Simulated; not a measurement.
# Si3C2Y2, a composed functional: a self-consistent calculation at fixed positions

Program: an electronic-structure code (development build), plane waves with its own PAW datasets. The cell is a known structure type with other elements put in, then strained and with its atoms displaced. It was generated, and needn't be a real material.

## Input

Lengths are in Å, energies in eV and positions fractional. Keys for the starting density, mixing and convergence are left out.

```yaml
crystal:
  lattice:
    - [3.780155, 0.028886, -0.005349]
    - [1.831691, -7.538518, -0.023932]
    - [0.005704, -0.011215, -4.024341]
  atoms:
    - { symbol: Si, position: [0.009077, 0.002001, 0.00127] }
    - { symbol: C, position: [0.103783, 0.792756, 0.987754] }
    - { symbol: C, position: [0.888932, 0.212791, 0.001184] }
    - { symbol: Si, position: [0.210664, 0.569885, 0.997099] }
    - { symbol: Si, position: [0.774748, 0.437549, 0.003615] }
    - { symbol: "Y", position: [0.367484, 0.264136, 0.498961] }
    - { symbol: "Y", position: [0.631597, 0.725899, 0.506863] }
kpoints:
  mp_grid: { grid: [5, 3, 5], shift: [0.0, 0.0, 0.5] }
magnetization:
  spin_polarized: false
scf:
  occupations: { method: fermi_dirac }
  lower_state_search: "off"
hamiltonian:
  pseudopotentials: { kind: paw }
  xc:
    exchange: { pbe: { weight: 1.0, kappa: 0.741, mu: 0.1154 } }
    correlation: lyp
basis:
  ecutwfc: 420
```

## Result

- Free energy: -9906.6838 eV per cell, -1415.2405 eV per atom (its zero depends on the PAW datasets)
- Energy extrapolated to zero smearing: -9906.6422 eV per cell
- Valence electrons: 42
- k-points at the start of the run: 38
- Spin: not polarised

Electrons near each atom are the smooth valence density's integral over a sphere (radii in Å: Si 1.40, C 1.06, Y 1.40). The spheres may overlap, only waves up to 11 Å⁻¹ are summed, and the values aren't ionic charges.

| Atom | Electrons |
|---|---|
| Si 1 | 4.83 |
| C 2 | 4.26 |
| C 3 | 4.24 |
| Si 4 | 4.60 |
| Si 5 | 4.57 |
| Y 6 | 8.89 |
| Y 7 | 8.92 |

Long-wave Fourier components of the smooth valence density, as its integral over the cell times exp(-iG·r), in electrons:

| h k l | d, Å | Re | Im |
|---|---|---|---|
| 0 1 0 | 7.552 | -3.24 | 0.01 |
| 0 0 1 | 4.024 | -1.82 | 0.45 |
| 0 2 0 | 3.776 | -13.6 | -0.79 |
| 1 0 0 | 3.680 | -1.80 | 0.01 |
| 1 1 0 | 3.654 | -1.32 | -0.39 |
| 0 1 1 | 3.560 | 0.92 | 0.08 |
| 0 1 -1 | 3.543 | 2.09 | 0.07 |
| 1 -1 0 | 3.045 | 6.42 | -0.48 |
| 1 2 0 | 3.001 | 6.60 | 0.50 |
| 0 2 1 | 2.761 | 7.11 | 0.31 |
| 0 2 -1 | 2.746 | 7.04 | 0.94 |
| 1 0 1 | 2.718 | 10.8 | 0.08 |
| 1 0 -1 | 2.714 | 10.8 | 0.07 |
| 1 1 1 | 2.711 | 10.7 | 0.20 |

This state isn't known to be the ground state.
